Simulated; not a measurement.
# La6In2O6, r2SCAN: a self-consistent calculation at fixed positions

Program: an electronic-structure code (development build), plane waves with its own PAW datasets. The cell is a known structure type with other elements put in, at an estimated volume. It was generated, and needn't be a real material.

## Input

Lengths are in Å, energies in eV and positions fractional. Keys for the starting density, mixing and convergence are left out.

```yaml
crystal:
  lattice:
    - [0.0, 4.124298, 0.0]
    - [6.96057, -2.062149, 0.0]
    - [-1.033807, 2.062149, -10.893071]
  atoms:
    - { symbol: La, position: [0.61891, 0.79292, 0.5551] }
    - { symbol: La, position: [0.38109, 0.20708, 0.4449] }
    - { symbol: La, position: [0.62741, 0.35633, 0.10151] }
    - { symbol: La, position: [0.37259, 0.64367, 0.89849] }
    - { symbol: La, position: [0.15413, 0.10214, 0.79388] }
    - { symbol: La, position: [0.84587, 0.89786, 0.20612] }
    - { symbol: In, position: [0.12196, 0.56169, 0.31777] }
    - { symbol: In, position: [0.87804, 0.43831, 0.68223] }
    - { symbol: O, position: [0.1891, 0.9672, 0.589] }
    - { symbol: O, position: [0.8109, 0.0328, 0.411] }
    - { symbol: O, position: [0.4367, 0.0751, 0.2017] }
    - { symbol: O, position: [0.5633, 0.9249, 0.7983] }
    - { symbol: O, position: [0.1614, 0.3105, 0.9877] }
    - { symbol: O, position: [0.8386, 0.6895, 0.0123] }
kpoints:
  mp_grid: { grid: [5, 3, 2], shift: [0.5, 0.5, 0.0] }
magnetization:
  spin_polarized: false
scf:
  occupations: { method: gaussian, width: 0.1212 }
  lower_state_search: "off"
hamiltonian:
  pseudopotentials: { kind: paw }
  xc: r2scan
basis:
  ecutwfc: 500
```

## Result

- Free energy: -52246.1614 eV per cell, -3731.8687 eV per atom (its zero depends on the PAW datasets)
- Energy extrapolated to zero smearing: -52246.1385 eV per cell
- Valence electrons: 128
- k-points at the start of the run: 16
- Spin: not polarised

Electrons near each atom are the smooth valence density's integral over a sphere (radii in Å: La 1.40, In 1.40, O 0.95). The spheres may overlap, only waves up to 11 Å⁻¹ are summed, and the values aren't ionic charges.

| Atom | Electrons |
|---|---|
| La 1 | 8.18 |
| La 2 | 8.18 |
| La 3 | 8.24 |
| La 4 | 8.24 |
| La 5 | 8.24 |
| La 6 | 8.24 |
| In 7 | 11.54 |
| In 8 | 11.54 |
| O 9 | 5.73 |
| O 10 | 5.73 |
| O 11 | 5.69 |
| O 12 | 5.69 |
| O 13 | 5.68 |
| O 14 | 5.68 |

Long-wave Fourier components of the smooth valence density, as its integral over the cell times exp(-iG·r), in electrons:

| h k l | d, Å | Re | Im |
|---|---|---|---|
| 0 0 1 | 10.893 | -2.37 | 0.00 |
| 0 1 0 | 6.929 | 3.54 | 0.00 |
| 0 1 -1 | 6.114 | -9.63 | 0.00 |
| 0 1 1 | 5.612 | -11.8 | 0.00 |
| 0 0 2 | 5.447 | -4.60 | 0.00 |
| 0 1 -2 | 4.493 | -1.06 | 0.00 |
| 0 1 2 | 4.098 | -6.11 | 0.00 |
| 1 0 0 | 3.908 | 3.33 | 0.00 |
| 1 -1 1 | 3.908 | 3.34 | 0.00 |
| 1 0 1 | 3.871 | -1.34 | 0.00 |
| 1 -1 0 | 3.871 | -1.34 | 0.00 |
| 0 0 3 | 3.631 | 3.15 | 0.00 |
| 1 0 -1 | 3.512 | -3.99 | 0.00 |
| 1 -1 2 | 3.512 | -3.99 | 0.00 |

This state isn't known to be the ground state.
